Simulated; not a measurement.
# Pt3In3Pr3, PBE: a self-consistent calculation at fixed positions

Program: an electronic-structure code (development build), plane waves with its own PAW datasets. The cell is a known structure type with other elements put in, then strained and with its atoms displaced. It was generated, and needn't be a real material.

## Input

Lengths are in Å, energies in eV and positions fractional. Keys for the starting density, mixing and convergence are left out.

```yaml
crystal:
  lattice:
    - [3.738116, 6.338341, 0.084586]
    - [-3.754867, 6.348012, 0.099849]
    - [-0.007895, 0.055077, 3.872022]
  atoms:
    - { symbol: Pt, position: [0.99898, 0.012233, 0.499982] }
    - { symbol: In, position: [0.244667, 0.740898, 0.03153] }
    - { symbol: In, position: [0.763719, 0.003324, 0.976224] }
    - { symbol: In, position: [0.015396, 0.220704, 0.006772] }
    - { symbol: Pr, position: [0.579798, 0.407887, 0.504202] }
    - { symbol: Pr, position: [0.411248, 0.017568, 0.495051] }
    - { symbol: Pr, position: [0.999569, 0.574788, 0.518525] }
    - { symbol: Pt, position: [0.325465, 0.339456, 0.979862] }
    - { symbol: Pt, position: [0.670298, 0.665576, 0.989241] }
kpoints:
  mp_grid: { grid: [3, 3, 5], shift: [0.0, 0.5, 0.5] }
magnetization:
  spin_polarized: false
scf:
  occupations: { method: fermi_dirac }
  lower_state_search: "off"
hamiltonian:
  pseudopotentials: { kind: paw }
  xc: pbe
basis:
  ecutwfc: 420
```

## Result

- Free energy: -75171.5681 eV per cell, -8352.3965 eV per atom (its zero depends on the PAW datasets)
- Energy extrapolated to zero smearing: -75171.0066 eV per cell
- Valence electrons: 132
- k-points at the start of the run: 23
- Spin: not polarised

Electrons near each atom are the smooth valence density's integral over a sphere (radii in Å: Pt 1.40, In 1.40, Pr 1.40). The spheres may overlap, only waves up to 11 Å⁻¹ are summed, and the values aren't ionic charges.

| Atom | Electrons |
|---|---|
| Pt 1 | 17.38 |
| In 2 | 11.74 |
| In 3 | 11.80 |
| In 4 | 11.90 |
| Pr 5 | 10.58 |
| Pr 6 | 10.56 |
| Pr 7 | 10.58 |
| Pt 8 | 17.22 |
| Pt 9 | 17.07 |

Long-wave Fourier components of the smooth valence density, as its integral over the cell times exp(-iG·r), in electrons:

| h k l | d, Å | Re | Im |
|---|---|---|---|
| 0 1 0 | 6.458 | 4.32 | -3.19 |
| 1 0 0 | 6.444 | 5.99 | -1.70 |
| 1 1 0 | 6.341 | 4.64 | 0.91 |
| 0 0 1 | 3.871 | 17.6 | 2.60 |
| 1 -1 0 | 3.747 | 23.9 | 5.25 |
| 1 2 0 | 3.686 | 21.2 | 0.24 |
| 2 1 0 | 3.678 | 21.4 | -4.25 |
| 1 1 1 | 3.347 | -11.9 | -2.21 |
| 0 1 1 | 3.347 | -8.78 | 1.35 |
| 1 0 1 | 3.335 | -11.7 | -1.20 |
| 1 0 -1 | 3.302 | -6.73 | 0.02 |
| 0 1 -1 | 3.294 | -11.9 | 3.26 |
| 1 1 -1 | 3.262 | -6.83 | 3.81 |
| 0 2 0 | 3.229 | 5.51 | -6.33 |

This state isn't known to be the ground state.
